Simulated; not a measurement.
# Tb2Ge2S8K2, PBE: a self-consistent calculation at fixed positions

Program: an electronic-structure code (development build), plane waves with its own PAW datasets. The cell is a slab in vacuum. It was generated, and needn't be a real material.

## Input

Lengths are in Å, energies in eV and positions fractional. Keys for the starting density, mixing and convergence are left out.

```yaml
crystal:
  lattice:
    - [6.851507, 0.0, 0.0]
    - [0.121944, -6.708331, 0.0]
    - [0.0, 0.0, 21.080118]
  atoms:
    - { symbol: Tb, position: [0.173902, 0.141272, 0.123606] }
    - { symbol: Tb, position: [0.621121, 0.656584, 0.088159] }
    - { symbol: Ge, position: [0.600726, 0.210431, 0.028097] }
    - { symbol: Ge, position: [0.094132, 0.601347, 0.175329] }
    - { symbol: S, position: [0.824406, 0.971711, 0.014791] }
    - { symbol: S, position: [0.373731, 0.811624, 0.194189] }
    - { symbol: S, position: [0.85004, 0.870506, 0.202347] }
    - { symbol: S, position: [0.383089, 0.93385, 0.01738] }
    - { symbol: S, position: [0.090305, 0.35721, 0.258188] }
    - { symbol: S, position: [0.623742, 0.070348, 0.374938] }
    - { symbol: S, position: [0.052793, 0.490332, 0.089428] }
    - { symbol: S, position: [0.567868, 0.295909, 0.147869] }
    - { symbol: K, position: [0.143712, 0.947955, 0.341897] }
    - { symbol: K, position: [0.599809, 0.465493, 0.282177] }
kpoints:
  mp_grid: { grid: [3, 3, 1], shift: [0.0, 0.0, 0.0] }
magnetization:
  spin_polarized: false
scf:
  occupations: { method: fermi_dirac }
  lower_state_search: "off"
hamiltonian:
  pseudopotentials: { kind: paw }
  xc: pbe
basis:
  ecutwfc: 420
```

## Result

- Free energy: -38768.9464 eV per cell, -2769.2105 eV per atom (its zero depends on the PAW datasets)
- Energy extrapolated to zero smearing: -38767.9416 eV per cell
- Valence electrons: 132
- k-points at the start of the run: 5
- Spin: not polarised

Electrons near each atom are the smooth valence density's integral over a sphere (radii in Å: Tb 1.40, Ge 1.40, S 1.32, K 1.40). The spheres may overlap, only waves up to 11 Å⁻¹ are summed, and the values aren't ionic charges.

| Atom | Electrons |
|---|---|
| Tb 1 | 16.72 |
| Tb 2 | 16.70 |
| Ge 3 | 12.87 |
| Ge 4 | 13.27 |
| S 5 | 5.23 |
| S 6 | 5.20 |
| S 7 | 5.09 |
| S 8 | 5.19 |
| S 9 | 5.17 |
| S 10 | 4.94 |
| S 11 | 5.63 |
| S 12 | 5.23 |
| K 13 | 7.78 |
| K 14 | 7.81 |

Long-wave Fourier components of the smooth valence density, as its integral over the cell times exp(-iG·r), in electrons:

| h k l | d, Å | Re | Im |
|---|---|---|---|
| 0 0 1 | 21.080 | 62.2 | -84.2 |
| 0 0 2 | 10.540 | -0.95 | -51.8 |
| 0 0 3 | 7.027 | -2.40 | -30.8 |
| 1 0 0 | 6.850 | -7.03 | -1.25 |
| 0 1 0 | 6.708 | 4.31 | -3.15 |
| 1 0 1 | 6.515 | -18.0 | -0.09 |
| 1 0 -1 | 6.515 | -0.89 | 8.40 |
| 0 1 1 | 6.393 | 0.53 | 2.09 |
| 0 1 -1 | 6.393 | -2.94 | -7.60 |
| 1 0 2 | 5.744 | -25.2 | 13.8 |
| 1 0 -2 | 5.744 | -12.3 | 17.7 |
| 0 1 2 | 5.659 | 17.9 | 5.36 |
| 0 1 -2 | 5.659 | 11.9 | -21.0 |
| 0 0 4 | 5.270 | -15.1 | -16.4 |

This state isn't known to be the ground state.
